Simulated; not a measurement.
# Sb4Ag2Ce2Si, PBE +U: a self-consistent calculation at fixed positions

Program: an electronic-structure code (development build), plane waves with its own PAW datasets. The cell is a crystal's, with a point defect. It was generated, and needn't be a real material.

## Input

Lengths are in Å, energies in eV and positions fractional. Keys for the starting density, mixing and convergence are left out.

```yaml
crystal:
  lattice:
    - [4.574182, 0.002771, -0.019712]
    - [0.002771, 4.597669, 0.009903]
    - [-0.048431, 0.02433, 11.169587]
  atoms:
    - { symbol: Sb, position: [0.77632, 0.249957, 0.999928] }
    - { symbol: Sb, position: [0.240879, 0.760559, 0.995516] }
    - { symbol: Ag, position: [0.741629, 0.254464, 0.498833] }
    - { symbol: Ag, position: [0.232958, 0.74214, 0.492804] }
    - { symbol: Sb, position: [0.234616, 0.26275, 0.677681] }
    - { symbol: Sb, position: [0.737122, 0.730066, 0.331434] }
    - { symbol: Ce, position: [0.234117, 0.221, 0.244617] }
    - { symbol: Ce, position: [0.772655, 0.754859, 0.764606] }
    - { symbol: Si, position: [0.199625, 0.264383, 0.885382] }
kpoints:
  mp_grid: { grid: [4, 4, 2], shift: [0.5, 0.0, 0.0] }
magnetization:
  spin_polarized: false
scf:
  occupations: { method: fermi_dirac }
hamiltonian:
  pseudopotentials: { kind: paw }
  xc: pbe
  hubbard:
    projectors: all-electron-ortho-atomic
    sites: [{ species: Ce, l: f, u: 6.53, j: 0.8 }]
basis:
  ecutwfc: 420
```

## Result

- Free energy: -54903.0711 eV per cell, -6100.3412 eV per atom (its zero depends on the PAW datasets)
- Energy extrapolated to zero smearing: -54902.9062 eV per cell
- Valence electrons: 126
- k-points at the start of the run: 16
- Spin: not polarised

Electrons near each atom are the smooth valence density's integral over a sphere (radii in Å: Sb 1.40, Ag 1.40, Ce 1.40, Si 1.40). The spheres may overlap, only waves up to 11 Å⁻¹ are summed, and the values aren't ionic charges.

| Atom | Electrons |
|---|---|
| Sb 1 | 13.26 |
| Sb 2 | 13.20 |
| Ag 3 | 17.97 |
| Ag 4 | 17.97 |
| Sb 5 | 13.31 |
| Sb 6 | 13.12 |
| Ce 7 | 9.22 |
| Ce 8 | 9.27 |
| Si 9 | 3.83 |

Eigenvalues of the Hubbard occupation matrices (for one spin):

- Ce 7 4f: 0.00 0.00 0.00 0.00 0.01 0.01 0.53
- Ce 8 4f: 0.00 0.00 0.01 0.01 0.01 0.01 0.54

Long-wave Fourier components of the smooth valence density, as its integral over the cell times exp(-iG·r), in electrons:

| h k l | d, Å | Re | Im |
|---|---|---|---|
| 0 0 1 | 11.169 | -17.3 | 2.18 |
| 0 0 2 | 5.585 | 27.3 | 7.13 |
| 0 1 0 | 4.598 | -1.43 | -2.22 |
| 1 0 0 | 4.574 | 6.23 | -2.28 |
| 0 1 1 | 4.258 | 10.4 | -2.43 |
| 1 0 -1 | 4.246 | -4.66 | -4.39 |
| 0 1 -1 | 4.245 | -4.54 | -0.97 |
| 1 0 1 | 4.220 | 9.18 | 0.61 |
| 0 0 3 | 3.723 | 9.35 | -1.46 |
| 0 1 2 | 3.557 | -18.5 | -0.03 |
| 1 0 -2 | 3.554 | 16.3 | 1.53 |
| 0 1 -2 | 3.542 | 17.5 | 1.27 |
| 1 0 2 | 3.524 | -13.3 | 0.18 |
| 1 1 0 | 3.245 | 15.3 | -2.18 |

This state isn't known to be the ground state.
